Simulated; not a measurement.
# Na4Ag2Sb2, r2SCAN: a self-consistent calculation at fixed positions

Program: an electronic-structure code (development build), plane waves with its own PAW datasets. The cell is strained, with displaced atoms. It was generated, and needn't be a real material.

## Input

Lengths are in Å, energies in eV and positions fractional. Keys for the starting density, mixing and convergence are left out.

```yaml
crystal:
  lattice:
    - [4.766666, 3.874269, -0.096813]
    - [4.776496, -3.885827, -0.125282]
    - [0.137985, -0.020796, -5.675284]
  atoms:
    - { symbol: Na, position: [0.693161, 0.981549, 0.75673] }
    - { symbol: Na, position: [0.318029, 0.046178, 0.24915] }
    - { symbol: Na, position: [0.981162, 0.660048, 0.240915] }
    - { symbol: Na, position: [0.023266, 0.335297, 0.739989] }
    - { symbol: Ag, position: [0.489684, 0.476593, 0.014488] }
    - { symbol: Ag, position: [0.503636, 0.480902, 0.524429] }
    - { symbol: Sb, position: [0.223656, 0.791621, 0.753492] }
    - { symbol: Sb, position: [0.770639, 0.225245, 0.248644] }
kpoints:
  mp_grid: { grid: [3, 3, 3], shift: [0.0, 0.5, 0.0] }
magnetization:
  spin_polarized: false
scf:
  occupations: { method: fermi_dirac, width: 0.0476 }
  lower_state_search: "off"
hamiltonian:
  pseudopotentials: { kind: paw }
  xc: r2scan
basis:
  ecutwfc: 500
```

## Result

- Free energy: -34163.7411 eV per cell, -4270.4676 eV per atom (its zero depends on the PAW datasets)
- Energy extrapolated to zero smearing: -34163.7411 eV per cell
- Valence electrons: 104
- k-points at the start of the run: 14
- Spin: not polarised

Electrons near each atom are the smooth valence density's integral over a sphere (radii in Å: Na 1.40, Ag 1.40, Sb 1.40). The spheres may overlap, only waves up to 11 Å⁻¹ are summed, and the values aren't ionic charges.

| Atom | Electrons |
|---|---|
| Na 1 | 8.23 |
| Na 2 | 8.22 |
| Na 3 | 8.22 |
| Na 4 | 8.22 |
| Ag 5 | 18.24 |
| Ag 6 | 18.19 |
| Sb 7 | 13.22 |
| Sb 8 | 13.33 |

Long-wave Fourier components of the smooth valence density, as the integral over the cell of the density times exp(-iG·r), in electrons:

| h k l | d, Å | Re | Im |
|---|---|---|---|
| 0 1 0 | 6.025 | -21.0 | -6.30 |
| 1 0 0 | 6.012 | -20.3 | -0.66 |
| 0 0 1 | 5.670 | 0.85 | 1.03 |
| 1 1 0 | 4.768 | 37.2 | 5.15 |
| 0 1 1 | 4.205 | -12.0 | 1.17 |
| 1 0 1 | 4.176 | 10.2 | -1.21 |
| 1 0 -1 | 4.076 | -10.3 | -0.99 |
| 0 1 -1 | 4.058 | 12.3 | -0.16 |
| 1 -1 0 | 3.880 | 0.36 | -4.75 |
| 1 1 1 | 3.738 | 0.67 | 4.84 |
| 1 1 -1 | 3.567 | -0.59 | 0.20 |
| 1 -1 -1 | 3.213 | 18.8 | -0.75 |
| 1 -1 1 | 3.191 | -19.1 | 1.12 |
| 0 2 0 | 3.013 | 14.3 | 6.14 |

This state isn't known to be the ground state.
